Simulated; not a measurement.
# N8Th6, PBE: a self-consistent calculation at fixed positions

Program: an electronic-structure code (development build), plane waves with its own PAW datasets. The cell is strained, with displaced atoms. It was generated, and needn't be a real material.

## Input

Lengths are in Å, energies in eV and positions fractional. Keys for the starting density, mixing and convergence are left out.

```yaml
crystal:
  lattice:
    - [5.878607, 3.47762, -0.032082]
    - [-1.956607, 3.472547, 0.021842]
    - [1.89601, 1.181957, 9.005963]
  atoms:
    - { symbol: "N", position: [0.116375, 0.508488, 0.131028] }
    - { symbol: "N", position: [0.631445, 0.001621, 0.126694] }
    - { symbol: "N", position: [0.392187, 0.006498, 0.876423] }
    - { symbol: "N", position: [0.893127, 0.492768, 0.868365] }
    - { symbol: Th, position: [0.999903, 0.979657, 0.00905] }
    - { symbol: Th, position: [0.507166, 0.514648, 0.991093] }
    - { symbol: Th, position: [0.281882, 0.500947, 0.668387] }
    - { symbol: Th, position: [0.777709, 0.99644, 0.671333] }
    - { symbol: Th, position: [0.230485, 0.996177, 0.338512] }
    - { symbol: Th, position: [0.724487, 0.530721, 0.330529] }
    - { symbol: "N", position: [0.36273, 0.478048, 0.394982] }
    - { symbol: "N", position: [0.870571, 0.991126, 0.390322] }
    - { symbol: "N", position: [0.129888, 0.998372, 0.602965] }
    - { symbol: "N", position: [0.639092, 0.471519, 0.600729] }
kpoints:
  mp_grid: { grid: [3, 5, 2], shift: [0.0, 0.0, 0.5] }
magnetization:
  spin_polarized: false
scf:
  occupations: { method: fermi_dirac, width: 0.0108 }
  lower_state_search: "off"
hamiltonian:
  pseudopotentials: { kind: paw }
  xc: pbe
basis:
  ecutwfc: 420
```

## Result

- Free energy: -82495.4867 eV per cell, -5892.5348 eV per atom (its zero depends on the PAW datasets)
- Energy extrapolated to zero smearing: -82495.4867 eV per cell
- Valence electrons: 112
- k-points at the start of the run: 15
- Spin: not polarised

Electrons near each atom are the smooth valence density's integral over a sphere (radii in Å: N 1.02, Th 1.40). The spheres may overlap, only waves up to 11 Å⁻¹ are summed, and the values aren't ionic charges.

| Atom | Electrons |
|---|---|
| N 1 | 4.73 |
| N 2 | 4.72 |
| N 3 | 4.75 |
| N 4 | 4.71 |
| Th 5 | 8.58 |
| Th 6 | 8.56 |
| Th 7 | 8.64 |
| Th 8 | 8.67 |
| Th 9 | 8.72 |
| Th 10 | 8.68 |
| N 11 | 4.98 |
| N 12 | 4.93 |
| N 13 | 4.95 |
| N 14 | 4.95 |

Long-wave Fourier components of the smooth valence density, as its integral over the cell times exp(-iG·r), in electrons:

| h k l | d, Å | Re | Im |
|---|---|---|---|
| 0 0 1 | 9.016 | -1.74 | -0.07 |
| 1 0 0 | 6.636 | 0.19 | 0.76 |
| 1 0 1 | 6.072 | 0.10 | 0.06 |
| 1 0 -1 | 4.828 | 0.03 | 1.85 |
| 0 0 2 | 4.508 | 3.48 | 0.54 |
| 1 0 2 | 4.220 | 0.35 | -2.44 |
| 0 1 0 | 3.985 | 0.20 | 1.59 |
| 0 1 1 | 3.660 | 1.55 | 0.64 |
| 0 1 -1 | 3.630 | -1.43 | 1.86 |
| 1 1 0 | 3.443 | 11.1 | 1.61 |
| 1 -1 0 | 3.390 | 12.3 | -0.84 |
| 2 0 1 | 3.383 | 14.4 | 0.55 |
| 1 0 -2 | 3.377 | -1.08 | 0.82 |
| 1 1 1 | 3.369 | -9.57 | 1.18 |

This state isn't known to be the ground state.
